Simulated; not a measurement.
# Sn2ZnNa6, r2SCAN: a self-consistent calculation at fixed positions

Program: an electronic-structure code (development build), plane waves with its own PAW datasets. The cell is strained, with displaced atoms. It was generated, and needn't be a real material.

## Input

Lengths are in Å, energies in eV and positions fractional. Keys for the starting density, mixing and convergence are left out.

```yaml
crystal:
  lattice:
    - [-0.030013, 5.492578, 0.127853]
    - [5.162548, -2.773917, -0.069487]
    - [1.346292, -0.222633, -8.994181]
  atoms:
    - { symbol: Sn, position: [0.118067, 0.243287, 0.765352] }
    - { symbol: Sn, position: [0.830904, 0.699199, 0.22531] }
    - { symbol: Zn, position: [0.952561, 0.967971, 0.989831] }
    - { symbol: Na, position: [0.52399, 0.942605, 0.710399] }
    - { symbol: Na, position: [0.556924, 0.100762, 0.307937] }
    - { symbol: Na, position: [0.270152, 0.557548, 0.06285] }
    - { symbol: Na, position: [0.691585, 0.38454, 0.931032] }
    - { symbol: Na, position: [0.142087, 0.312334, 0.38995] }
    - { symbol: Na, position: [0.853361, 0.680924, 0.587669] }
kpoints:
  mp_grid: { grid: [4, 4, 2], shift: [0.0, 0.5, 0.0] }
magnetization:
  spin_polarized: false
scf:
  occupations: { method: fermi_dirac }
  lower_state_search: "off"
hamiltonian:
  pseudopotentials: { kind: paw }
  xc: r2scan
basis:
  ecutwfc: 500
```

## Result

- Free energy: -24335.7726 eV per cell, -2703.9747 eV per atom (its zero depends on the PAW datasets)
- Energy extrapolated to zero smearing: -24335.7553 eV per cell
- Valence electrons: 94
- k-points at the start of the run: 16
- Spin: not polarised

Electrons near each atom are the smooth valence density's integral over a sphere (radii in Å: Sn 1.40, Zn 1.40, Na 1.40). The spheres may overlap, only waves up to 11 Å⁻¹ are summed, and the values aren't ionic charges.

| Atom | Electrons |
|---|---|
| Sn 1 | 12.38 |
| Sn 2 | 12.36 |
| Zn 3 | 11.48 |
| Na 4 | 8.26 |
| Na 5 | 8.24 |
| Na 6 | 8.26 |
| Na 7 | 8.27 |
| Na 8 | 8.22 |
| Na 9 | 8.20 |

Long-wave Fourier components of the smooth valence density, as its integral over the cell times exp(-iG·r), in electrons:

| h k l | d, Å | Re | Im |
|---|---|---|---|
| 0 0 1 | 8.985 | 11.4 | 0.44 |
| 0 1 0 | 5.090 | 1.20 | -2.91 |
| 1 -1 0 | 4.838 | 14.5 | 2.58 |
| 1 0 0 | 4.823 | 14.5 | 8.79 |
| 0 1 1 | 4.742 | 8.31 | 7.26 |
| 0 0 2 | 4.493 | -8.42 | 2.55 |
| 1 -1 -1 | 4.475 | 13.7 | 0.72 |
| 1 0 1 | 4.302 | 9.28 | 2.63 |
| 1 0 -1 | 4.199 | -0.29 | 0.02 |
| 0 1 -1 | 4.170 | -9.94 | -5.06 |
| 1 -1 1 | 4.073 | -1.10 | 1.70 |
| 0 1 2 | 3.648 | 17.2 | 7.36 |
| 1 -1 -2 | 3.494 | 8.73 | -0.37 |
| 1 0 2 | 3.336 | 11.8 | -1.55 |

This state isn't known to be the ground state.
